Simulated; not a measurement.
# O8Se4, PBE: a self-consistent calculation at fixed positions

Program: an electronic-structure code (development build), plane waves with its own PAW datasets. The cell is a known structure type with other elements put in, then strained and with its atoms displaced. It was generated, and needn't be a real material.

## Input

Lengths are in Å, energies in eV and positions fractional. Keys for the starting density, mixing and convergence are left out.

```yaml
crystal:
  lattice:
    - [4.256256, 0.011589, 0.040118]
    - [-0.063312, 6.461428, -0.021537]
    - [-2.034818, -3.260627, 6.046193]
  atoms:
    - { symbol: O, position: [0.332201, 0.784387, 0.153527] }
    - { symbol: Se, position: [0.328364, 0.114066, 0.220962] }
    - { symbol: O, position: [0.847675, 0.244542, 0.487798] }
    - { symbol: O, position: [0.685852, 0.077574, 0.095883] }
    - { symbol: O, position: [0.339103, 0.447579, 0.213552] }
    - { symbol: O, position: [0.824099, 0.780036, 0.490896] }
    - { symbol: Se, position: [0.871507, 0.347963, 0.754421] }
    - { symbol: Se, position: [0.635285, 0.909638, 0.814666] }
    - { symbol: O, position: [0.089115, 0.973598, 0.917041] }
    - { symbol: O, position: [0.652423, 0.599446, 0.784644] }
    - { symbol: O, position: [0.540819, 0.203691, 0.785575] }
    - { symbol: Se, position: [0.682624, 0.565091, 0.226858] }
kpoints:
  mp_grid: { grid: [5, 3, 3], shift: [0.0, 0.0, 0.0] }
magnetization:
  spin_polarized: false
scf:
  occupations: { method: fermi_dirac }
  lower_state_search: "off"
hamiltonian:
  pseudopotentials: { kind: paw }
  xc: pbe
basis:
  ecutwfc: 420
```

## Result

- Free energy: -26400.7822 eV per cell, -2200.0652 eV per atom (its zero depends on the PAW datasets)
- Energy extrapolated to zero smearing: -26400.7821 eV per cell
- Valence electrons: 112
- k-points at the start of the run: 23
- Spin: not polarised

Electrons near each atom are the smooth valence density's integral over a sphere (radii in Å: O 0.95, Se 1.40). The spheres may overlap, only waves up to 11 Å⁻¹ are summed, and the values aren't ionic charges.

| Atom | Electrons |
|---|---|
| O 1 | 5.52 |
| Se 2 | 15.21 |
| O 3 | 5.69 |
| O 4 | 5.76 |
| O 5 | 5.84 |
| O 6 | 5.68 |
| Se 7 | 16.12 |
| Se 8 | 15.83 |
| O 9 | 5.70 |
| O 10 | 5.69 |
| O 11 | 5.67 |
| Se 12 | 16.42 |

Long-wave Fourier components of the smooth valence density, as its integral over the cell times exp(-iG·r), in electrons:

| h k l | d, Å | Re | Im |
|---|---|---|---|
| 0 0 1 | 6.054 | 15.6 | -1.01 |
| 0 1 -1 | 5.718 | 7.02 | -3.45 |
| 0 1 0 | 5.684 | 5.91 | -7.49 |
| 1 0 0 | 4.040 | -16.0 | 25.8 |
| 1 0 -1 | 3.990 | 13.8 | -17.6 |
| 1 -1 0 | 3.565 | -0.23 | -5.75 |
| 1 1 -1 | 3.543 | 1.44 | -0.26 |
| 0 1 -2 | 3.435 | 16.2 | 1.81 |
| 0 1 1 | 3.412 | 12.1 | 7.28 |
| 0 2 -1 | 3.231 | 45.7 | 7.66 |
| 1 -1 1 | 3.100 | -18.1 | -17.0 |
| 1 1 0 | 3.074 | -9.35 | -17.8 |
| 1 -1 -1 | 3.045 | 15.1 | 16.4 |
| 1 1 -2 | 3.042 | 16.0 | 24.5 |

This state isn't known to be the ground state.
